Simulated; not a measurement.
# Ba2Sb6Pt2, a composed functional: a self-consistent calculation at fixed positions

Program: an electronic-structure code (development build), plane waves with its own PAW datasets. The cell is a known structure type with other elements put in, at an estimated volume. It was generated, and needn't be a real material.

## Input

Lengths are in Å, energies in eV and positions fractional. Keys for the starting density, mixing and convergence are left out.

```yaml
crystal:
  lattice:
    - [7.110353, 0.0, 0.0]
    - [-3.555176, 6.157747, 0.0]
    - [0.0, 0.0, 6.071138]
  atoms:
    - { symbol: Ba, position: [0.3333, 0.6667, 0.25] }
    - { symbol: Ba, position: [0.6666, 0.3333, 0.75] }
    - { symbol: Sb, position: [0.15, 0.85, 0.725] }
    - { symbol: Sb, position: [0.3, 0.15, 0.225] }
    - { symbol: Sb, position: [0.15, 0.3, 0.725] }
    - { symbol: Sb, position: [0.85, 0.15, 0.225] }
    - { symbol: Sb, position: [0.7, 0.85, 0.725] }
    - { symbol: Sb, position: [0.85, 0.7, 0.225] }
    - { symbol: Pt, position: [0.0, 0.0, 0.0275] }
    - { symbol: Pt, position: [0.0, 0.0, 0.5275] }
kpoints:
  mp_grid: { grid: [2, 2, 2], shift: [0, 0, 0] }
magnetization:
  spin_polarized: false
scf:
  occupations: { method: fermi_dirac, width: 0.0837 }
hamiltonian:
  pseudopotentials: { kind: paw }
  xc:
    exchange: pbe
    correlation: pbe
    exx: { coeff: 0.11, omega: 0.298 }
basis:
  ecutwfc: 420
```

## Result

The hybrid ran on the mesh above. Its free energy and density were then corrected to a 3×3×3 mesh, by adding the change that a PBE run showed between the two meshes.

- Free energy: -75862.1938 eV per cell, -7586.2194 eV per atom (its zero depends on the PAW datasets)
- Valence electrons: 146
- k-points at the start of the run: 6
- Spin: not polarised

Electrons near each atom are the smooth valence density's integral over a sphere (radii in Å: Ba 1.40, Sb 1.40, Pt 1.40). The spheres may overlap, only waves up to 11 Å⁻¹ are summed, and the values aren't ionic charges.

| Atom | Electrons |
|---|---|
| Ba 1 | 7.37 |
| Ba 2 | 7.37 |
| Sb 3 | 13.60 |
| Sb 4 | 13.60 |
| Sb 5 | 13.60 |
| Sb 6 | 13.60 |
| Sb 7 | 13.60 |
| Sb 8 | 13.60 |
| Pt 9 | 18.36 |
| Pt 10 | 18.36 |

Long-wave Fourier components of the smooth valence density, as its integral over the cell times exp(-iG·r), in electrons:

| h k l | d, Å | Re | Im |
|---|---|---|---|
| 0 1 0 | 6.158 | 46.6 | 0.00 |
| 1 0 0 | 6.158 | 46.6 | 0.00 |
| 1 -1 0 | 6.158 | 46.6 | 0.00 |
| 0 1 1 | 4.323 | -5.23 | -2.39 |
| 0 1 -1 | 4.323 | 5.23 | -2.39 |
| 1 0 1 | 4.323 | 5.23 | 2.39 |
| 1 0 -1 | 4.323 | -5.23 | 2.40 |
| 1 -1 1 | 4.323 | -5.23 | -2.39 |
| 1 -1 -1 | 4.323 | 5.23 | -2.40 |
| 1 1 0 | 3.555 | 15.4 | 0.00 |
| 1 -2 0 | 3.555 | 15.4 | 0.00 |
| 2 -1 0 | 3.555 | 15.4 | 0.01 |
| 0 2 0 | 3.079 | -6.92 | 0.00 |
| 2 0 0 | 3.079 | -6.92 | 0.00 |

This state isn't known to be the ground state.
